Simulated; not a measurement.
# Pd6Ta2, a composed functional: a self-consistent calculation at fixed positions

Program: an electronic-structure code (development build), plane waves with its own PAW datasets. The cell is a known structure type with other elements put in, at an estimated volume. It was generated, and needn't be a real material.

## Input

Lengths are in Å, energies in eV and positions fractional. Keys for the starting density, mixing and convergence are left out.

```yaml
crystal:
  lattice:
    - [5.488348, 0.0, 0.0]
    - [0.0, 4.519117, 0.0]
    - [0.0, 0.0, 4.830301]
  atoms:
    - { symbol: Pd, position: [0.0, 0.5, 0.345] }
    - { symbol: Pd, position: [0.5, 0.0, 0.655] }
    - { symbol: Pd, position: [0.25, 0.0, 0.155] }
    - { symbol: Pd, position: [0.75, 0.0, 0.155] }
    - { symbol: Pd, position: [0.75, 0.5, 0.845] }
    - { symbol: Pd, position: [0.25, 0.5, 0.845] }
    - { symbol: Ta, position: [0.0, 0.0, 0.655] }
    - { symbol: Ta, position: [0.5, 0.5, 0.345] }
kpoints:
  mp_grid: { grid: [2, 3, 3], shift: [0, 0, 0] }
magnetization:
  spin_polarized: false
scf:
  occupations: { method: methfessel_paxton, width: 0.2142 }
hamiltonian:
  pseudopotentials: { kind: paw }
  xc:
    exchange: pbe
    correlation: pbe
    exx: [{ coeff: 0.261, omega: 1.068 }, { coeff: 0.126 }]
basis:
  ecutwfc: 420
```

## Result

The hybrid ran on the mesh above. Its free energy and density were then corrected to a 4×4×4 mesh, by adding the change that a PBE run showed between the two meshes.

- Free energy: -61718.0115 eV per cell, -7714.7514 eV per atom (its zero depends on the PAW datasets)
- Valence electrons: 134
- k-points at the start of the run: 8
- Spin: not polarised

Electrons near each atom are the smooth valence density's integral over a sphere (radii in Å: Pd 1.40, Ta 1.40). The spheres may overlap, only waves up to 11 Å⁻¹ are summed, and the values aren't ionic charges.

| Atom | Electrons |
|---|---|
| Pd 1 | 17.62 |
| Pd 2 | 17.62 |
| Pd 3 | 17.59 |
| Pd 4 | 17.59 |
| Pd 5 | 17.59 |
| Pd 6 | 17.59 |
| Ta 7 | 11.07 |
| Ta 8 | 11.07 |

Long-wave Fourier components of the smooth valence density, as the integral over the cell of the density times exp(-iG·r), in electrons:

| h k l | d, Å | Re | Im |
|---|---|---|---|
| 0 0 1 | 4.830 | 6.11 | 0.00 |
| 1 0 1 | 3.626 | 0.00 | -8.95 |
| 1 0 -1 | 3.626 | 0.00 | 8.95 |
| 1 1 0 | 3.489 | -10.8 | 0.00 |
| 1 -1 0 | 3.489 | -10.8 | 0.00 |
| 0 1 1 | 3.300 | 0.00 | -8.95 |
| 0 1 -1 | 3.300 | 0.00 | 8.95 |
| 1 1 1 | 2.828 | 5.79 | 0.00 |
| 1 1 -1 | 2.828 | 5.79 | 0.00 |
| 1 -1 1 | 2.828 | 5.79 | 0.00 |
| 1 -1 -1 | 2.828 | 5.79 | 0.00 |
| 2 0 0 | 2.744 | -9.95 | 0.00 |
| 0 0 2 | 2.415 | -24.3 | 0.00 |
| 2 0 1 | 2.386 | -36.8 | 0.00 |

This state isn't known to be the ground state.
